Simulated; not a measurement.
# PdO2Tl2, RPBE +U with spin-orbit coupling: a self-consistent calculation at fixed positions

Program: an electronic-structure code (development build), plane waves with its own PAW datasets. The cell is a known structure type with other elements put in, at an estimated volume. It was generated, and needn't be a real material.

## Input

Lengths are in Å, energies in eV and positions fractional. Keys for the starting density, mixing and convergence are left out.

```yaml
crystal:
  lattice:
    - [0.0, 3.23592, 0.0]
    - [4.900331, 0.0, 0.0]
    - [2.450166, 1.61796, -5.32376]
  atoms:
    - { symbol: Pd, position: [0.0, 0.0, 0.0], spin: 1, spin_axis: [0.403, 0.26612, -0.87565] }
    - { symbol: O, position: [0.3627, 0.8627, 0.2746] }
    - { symbol: O, position: [0.6373, 0.1373, 0.7254] }
    - { symbol: Tl, position: [0.35758, 0.35758, 0.28484] }
    - { symbol: Tl, position: [0.64242, 0.64242, 0.71516] }
kpoints:
  mp_grid: { grid: [6, 4, 4], shift: [0.5, 0.0, 0.5] }
magnetization:
  noncollinear: true
  spin_orbit: true
scf:
  occupations: { method: fermi_dirac }
hamiltonian:
  pseudopotentials: { kind: paw_fr }
  xc: rpbe
  hubbard:
    projectors: all-electron-ortho-atomic
    sites: [{ species: Pd, l: d, u_eff: 3.81 }]
basis:
  ecutwfc: 420
```

## Result

- Free energy: -31105.6653 eV per cell, -6221.1331 eV per atom (its zero depends on the PAW datasets)
- Energy extrapolated to zero smearing: -31105.6389 eV per cell
- Valence electrons: 56
- k-points at the start of the run: 48
- Spin: spinor wavefunctions
- Total spin moment of the cell: about (0.0, 0.0, 0.0) μB

Electrons near each atom are the smooth valence density's integral over a sphere (radii in Å: Pd 1.40, O 0.95, Tl 1.40). The spheres may overlap, only waves up to 11 Å⁻¹ are summed, and the values aren't ionic charges. The spin moments are the program's own, under a smooth weight round each atom that overlaps its neighbours', so an atom can show some of a neighbour's spin and they needn't add up to the total.

| Atom | Electrons | Spin moment (x, y, z), μB |
|---|---|---|
| Pd 1 | 17.22 | 0.01, 0.00, -0.01 |
| O 2 | 5.51 | 0.00, 0.00, 0.00 |
| O 3 | 5.51 | 0.00, 0.00, 0.00 |
| Tl 4 | 11.24 | 0.00, 0.00, 0.00 |
| Tl 5 | 11.24 | 0.00, 0.00, 0.00 |

Eigenvalues of the Hubbard occupation matrices (spin and orbital together):

- Pd 1 4d: 0.54 0.56 0.94 0.94 0.99 0.99 0.99 0.99 1.00 1.00

Long-wave Fourier components of the smooth valence density, as its integral over the cell times exp(-iG·r), in electrons:

| h k l | d, Å | Re | Im |
|---|---|---|---|
| 0 0 1 | 5.324 | 9.31 | 0.00 |
| 0 1 1 | 4.452 | 9.56 | 0.00 |
| 0 1 0 | 4.452 | 9.56 | 0.00 |
| 1 0 0 | 3.096 | -2.89 | 0.00 |
| 1 0 1 | 3.096 | -2.89 | 0.00 |
| 0 1 2 | 2.874 | 15.7 | 0.00 |
| 0 1 -1 | 2.874 | 15.7 | 0.00 |
| 1 1 1 | 2.700 | 14.7 | 0.00 |
| 1 -1 0 | 2.700 | 14.7 | 0.00 |
| 0 0 2 | 2.662 | -8.15 | 0.00 |
| 0 2 1 | 2.450 | 27.7 | 0.00 |
| 1 1 2 | 2.408 | 8.42 | 0.00 |
| 1 -1 -1 | 2.408 | 8.42 | 0.00 |
| 1 1 0 | 2.408 | 8.42 | 0.00 |

This state isn't known to be the ground state.
